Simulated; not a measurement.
# Cu8Ba2S6, a composed functional: a self-consistent calculation at fixed positions

Program: an electronic-structure code (development build), plane waves with its own PAW datasets. The cell is strained, with displaced atoms. It was generated, and needn't be a real material.

## Input

Lengths are in Å, energies in eV and positions fractional. Keys for the starting density, mixing and convergence are left out.

```yaml
crystal:
  lattice:
    - [4.089367, 0.012553, 0.041224]
    - [2.023244, -6.952333, 0.156908]
    - [-0.105369, 0.203963, -10.662114]
  atoms:
    - { symbol: Cu, position: [0.116775, 0.780293, 0.470885] }
    - { symbol: Cu, position: [0.855738, 0.205977, 0.977667] }
    - { symbol: Cu, position: [0.925342, 0.198823, 0.533076] }
    - { symbol: Cu, position: [0.102309, 0.796248, 0.040843] }
    - { symbol: Ba, position: [0.267558, 0.491699, 0.747943] }
    - { symbol: Ba, position: [0.758325, 0.48276, 0.248537] }
    - { symbol: S, position: [0.068163, 0.867799, 0.240465] }
    - { symbol: S, position: [0.930655, 0.13183, 0.743643] }
    - { symbol: S, position: [0.635351, 0.69814, 0.556888] }
    - { symbol: S, position: [0.384952, 0.283761, 0.077113] }
    - { symbol: S, position: [0.368113, 0.313362, 0.448521] }
    - { symbol: S, position: [0.672104, 0.726108, 0.936835] }
    - { symbol: Cu, position: [0.522985, 0.977261, 0.61536] }
    - { symbol: Cu, position: [0.474942, 0.997876, 0.125856] }
    - { symbol: Cu, position: [0.529942, 0.990849, 0.382319] }
    - { symbol: Cu, position: [0.505193, 0.032825, 0.885212] }
kpoints:
  mp_grid: { grid: [5, 3, 2], shift: [0.0, 0.5, 0.5] }
magnetization:
  spin_polarized: false
scf:
  occupations: { method: methfessel_paxton, width: 0.0158 }
  lower_state_search: "off"
hamiltonian:
  pseudopotentials: { kind: paw }
  xc: { exchange: r2scan, correlation: pbesol }
basis:
  ecutwfc: 500
```

## Result

- Free energy: -70499.6489 eV per cell, -4406.2281 eV per atom (its zero depends on the PAW datasets)
- Energy extrapolated to zero smearing: -70499.6489 eV per cell
- Valence electrons: 208
- k-points at the start of the run: 15
- Spin: not polarised

Electrons near each atom are the smooth valence density's integral over a sphere (radii in Å: Cu 1.40, Ba 1.40, S 1.32). The spheres may overlap, only waves up to 11 Å⁻¹ are summed, and the values aren't ionic charges.

| Atom | Electrons |
|---|---|
| Cu 1 | 18.52 |
| Cu 2 | 18.64 |
| Cu 3 | 18.55 |
| Cu 4 | 18.79 |
| Ba 5 | 7.37 |
| Ba 6 | 7.38 |
| S 7 | 5.47 |
| S 8 | 5.41 |
| S 9 | 5.66 |
| S 10 | 5.68 |
| S 11 | 5.43 |
| S 12 | 5.49 |
| Cu 13 | 18.74 |
| Cu 14 | 18.76 |
| Cu 15 | 18.43 |
| Cu 16 | 18.59 |

Long-wave Fourier components of the smooth valence density, as its integral over the cell times exp(-iG·r), in electrons:

| h k l | d, Å | Re | Im |
|---|---|---|---|
| 0 0 1 | 10.654 | -1.07 | -3.06 |
| 0 1 0 | 6.955 | 76.1 | -0.36 |
| 0 1 -1 | 5.930 | -12.3 | -4.45 |
| 0 1 1 | 5.723 | 16.2 | -6.92 |
| 0 0 2 | 5.327 | 59.8 | -6.57 |
| 0 1 -2 | 4.311 | 20.2 | 3.14 |
| 0 1 2 | 4.152 | 27.3 | -1.80 |
| 1 0 0 | 3.930 | -17.8 | 3.84 |
| 1 1 0 | 3.916 | -12.2 | 6.34 |
| 1 1 -1 | 3.712 | 1.18 | 5.32 |
| 1 0 -1 | 3.697 | 4.51 | 2.67 |
| 1 0 1 | 3.677 | -9.46 | 1.60 |
| 1 1 1 | 3.640 | 5.40 | 4.18 |
| 0 0 3 | 3.551 | -4.28 | -1.11 |

This state isn't known to be the ground state.
